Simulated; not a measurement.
# Ni2Ti2O6, PBE +U: a self-consistent calculation at fixed positions

Program: an electronic-structure code (development build), plane waves with its own PAW datasets. The cell is strained, with displaced atoms. It was generated, and needn't be a real material.

## Input

Lengths are in Å, energies in eV and positions fractional. Keys for the starting density, mixing and convergence are left out.

```yaml
crystal:
  lattice:
    - [2.373611, 4.377364, -0.058914]
    - [-2.574751, 4.493492, 0.02014]
    - [-0.005179, -2.977404, 4.638233]
  atoms:
    - { symbol: Ni, position: [0.347788, 0.346619, 0.052531], spin: 2.0 }
    - { symbol: Ni, position: [0.653235, 0.650948, 0.946518], spin: -2.0 }
    - { symbol: Ti, position: [0.140303, 0.15326, 0.434556], spin: 1.0 }
    - { symbol: Ti, position: [0.860693, 0.842543, 0.561208], spin: -1.0 }
    - { symbol: O, position: [0.565146, 0.943604, 0.728365], spin: 0.0 }
    - { symbol: O, position: [0.226271, 0.573515, 0.745795], spin: 0.0 }
    - { symbol: O, position: [0.953773, 0.227252, 0.74285], spin: 0.0 }
    - { symbol: O, position: [0.441993, 0.052825, 0.268755], spin: 0.0 }
    - { symbol: O, position: [0.769994, 0.436604, 0.259342], spin: 0.0 }
    - { symbol: O, position: [0.050243, 0.772519, 0.263595], spin: 0.0 }
kpoints:
  mp_grid: { grid: [5, 4, 4], shift: [0.5, 0.0, 0.0] }
magnetization:
  spin_polarized: true
scf:
  occupations: { method: fermi_dirac }
hamiltonian:
  pseudopotentials: { kind: paw }
  xc: pbe
  hubbard: { projectors: atomic, sites: [{ species: Ni, l: d, u_eff: 1.98 }] }
basis:
  ecutwfc: 420
```

## Result

- Free energy: -20087.9691 eV per cell, -2008.7969 eV per atom (its zero depends on the PAW datasets)
- Energy extrapolated to zero smearing: -20087.9690 eV per cell
- Valence electrons: 96
- k-points at the start of the run: 42
- Spin: collinear
- Total spin moment of the cell: about 0.0 μB

Electrons near each atom are the smooth valence density's integral over a sphere (radii in Å: Ni 1.38, Ti 1.40, O 0.95). The spheres may overlap, only waves up to 11 Å⁻¹ are summed, and the values aren't ionic charges. The spin moments are the program's own, from other spheres that don't overlap.

| Atom | Electrons | Spin moment, μB |
|---|---|---|
| Ni 1 | 17.53 | 1.57 |
| Ni 2 | 17.54 | -1.57 |
| Ti 3 | 12.14 | -0.01 |
| Ti 4 | 12.32 | 0.01 |
| O 5 | 5.76 | 0.00 |
| O 6 | 5.78 | 0.01 |
| O 7 | 5.72 | 0.00 |
| O 8 | 5.76 | 0.01 |
| O 9 | 5.78 | -0.01 |
| O 10 | 5.73 | 0.00 |

Long-wave Fourier components of the smooth valence density, as the integral over the cell of the density times exp(-iG·r), in electrons:

| h k l | d, Å | Re | Im |
|---|---|---|---|
| 0 0 1 | 4.623 | 9.88 | -0.12 |
| 1 1 -1 | 4.234 | -6.01 | -0.23 |
| 0 1 0 | 4.227 | -5.78 | 0.41 |
| 1 0 0 | 4.014 | -4.45 | 0.13 |
| 1 1 0 | 3.718 | -17.3 | -0.09 |
| 0 1 -1 | 3.679 | -14.6 | -0.32 |
| 1 0 -1 | 3.667 | -15.4 | -0.30 |
| 0 1 1 | 2.756 | -30.9 | -0.62 |
| 1 1 -2 | 2.744 | -31.3 | -0.12 |
| 1 0 1 | 2.642 | -28.9 | -0.02 |
| 1 2 -1 | 2.589 | 26.4 | 0.54 |
| 2 1 -1 | 2.486 | 24.9 | 0.07 |
| 1 -1 0 | 2.471 | 25.2 | -0.44 |
| 1 0 -2 | 2.355 | -1.67 | -0.44 |

This state isn't known to be the ground state.
